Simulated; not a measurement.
# N, revPBE0: a self-consistent calculation at fixed positions

Program: an electronic-structure code (development build), plane waves with its own PAW datasets. The system is an isolated atom, molecule or cluster in a periodic box.

## Input

Lengths are in Å, energies in eV and positions fractional. Keys for the starting density, mixing and convergence are left out.

```yaml
crystal:
  lattice:
    - [8.33864, 0.0, 0.0]
    - [0.0, 7.696813, 0.0]
    - [0.0, 0.0, 8.243661]
  atoms:
    - { symbol: "N", position: [0.5, 0.5, 0.5], spin: 3.0 }
kpoints:
  mp_grid: { grid: [1, 1, 1], shift: [0, 0, 0] }
magnetization:
  spin_polarized: true
scf:
  occupations: { method: fermi_dirac }
hamiltonian:
  pseudopotentials: { kind: paw }
  xc: revpbe0
basis:
  ecutwfc: 420
```

## Result

- Free energy: -380.1518 eV per cell, -380.1518 eV per atom (its zero depends on the PAW datasets)
- Valence electrons: 5
- k-points at the start of the run: 1
- Spin: collinear
- Total spin moment of the cell: about 3.0 μB

Electrons near each atom are the smooth valence density's integral over a sphere (radii in Å: N 1.02). The spheres may overlap, only waves up to 11 Å⁻¹ are summed, and the values aren't ionic charges. The spin moments are the program's own, from other spheres that don't overlap.

| Atom | Electrons | Spin moment, μB |
|---|---|---|
| N 1 | 4.05 | 3.00 |

Long-wave Fourier components of the smooth valence density, as its integral over the cell times exp(-iG·r), in electrons:

| h k l | d, Å | Re | Im |
|---|---|---|---|
| 1 0 0 | 8.339 | -4.69 | 0.00 |
| 0 0 1 | 8.244 | -4.68 | 0.00 |
| 0 1 0 | 7.697 | -4.64 | 0.00 |
| 1 0 1 | 5.862 | 4.40 | 0.00 |
| 1 0 -1 | 5.862 | 4.40 | 0.00 |
| 1 1 0 | 5.656 | 4.36 | 0.00 |
| 1 -1 0 | 5.656 | 4.36 | 0.00 |
| 0 1 1 | 5.626 | 4.35 | 0.00 |
| 0 1 -1 | 5.626 | 4.35 | 0.00 |
| 1 1 1 | 4.664 | -4.10 | 0.00 |
| 1 1 -1 | 4.664 | -4.10 | 0.00 |
| 1 -1 1 | 4.664 | -4.10 | 0.00 |
| 1 -1 -1 | 4.664 | -4.10 | 0.00 |
| 2 0 0 | 4.169 | 3.91 | 0.00 |

This state isn't known to be the ground state.
